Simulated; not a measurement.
# YSb, PBEsol: a self-consistent calculation at fixed positions

Program: an electronic-structure code (development build), plane waves with its own PAW datasets. The cell is a known structure type with other elements put in, at an estimated volume. It was generated, and needn't be a real material.

## Input

Lengths are in Å, energies in eV and positions fractional. Keys for the starting density, mixing and convergence are left out.

```yaml
crystal:
  lattice:
    - [0.0, 3.079517, 3.079517]
    - [3.079517, 0.0, 3.079517]
    - [3.079517, 3.079517, 0.0]
  atoms:
    - { symbol: "Y", position: [0.5, 0.5, 0.5] }
    - { symbol: Sb, position: [0.0, 0.0, 0.0] }
kpoints:
  mp_grid: { grid: [5, 5, 5], shift: [0.0, 0.0, 0.0] }
magnetization:
  spin_polarized: false
scf:
  occupations: { method: fermi_dirac }
  lower_state_search: "off"
hamiltonian:
  pseudopotentials: { kind: paw }
  xc: pbesol
basis:
  ecutwfc: 420
```

## Result

- Free energy: -10205.5682 eV per cell, -5102.7841 eV per atom (its zero depends on the PAW datasets)
- Energy extrapolated to zero smearing: -10205.5609 eV per cell
- Valence electrons: 26
- k-points at the start of the run: 10
- Spin: not polarised

Electrons near each atom are the smooth valence density's integral over a sphere (radii in Å: Y 1.40, Sb 1.40). The spheres may overlap, only waves up to 11 Å⁻¹ are summed, and the values aren't ionic charges.

| Atom | Electrons |
|---|---|
| Y 1 | 8.83 |
| Sb 2 | 13.32 |

Long-wave Fourier components of the smooth valence density, as its integral over the cell times exp(-iG·r), in electrons:

| h k l | d, Å | Re | Im |
|---|---|---|---|
| 0 0 1 | 3.556 | 3.97 | 0.00 |
| 0 1 0 | 3.556 | 3.97 | 0.00 |
| 1 0 0 | 3.556 | 3.97 | 0.00 |
| 1 1 1 | 3.556 | 3.97 | 0.00 |
| 0 1 1 | 3.079 | 14.4 | 0.00 |
| 1 0 1 | 3.079 | 14.4 | 0.00 |
| 1 1 0 | 3.079 | 14.4 | 0.00 |
| 0 1 -1 | 2.178 | 9.77 | 0.00 |
| 1 0 -1 | 2.178 | 9.77 | 0.00 |
| 1 1 2 | 2.178 | 9.77 | 0.00 |
| 1 2 1 | 2.178 | 9.77 | 0.00 |
| 1 -1 0 | 2.178 | 9.77 | 0.00 |
| 2 1 1 | 2.178 | 9.77 | 0.00 |
| 0 1 2 | 1.857 | 2.81 | 0.00 |

This state isn't known to be the ground state.
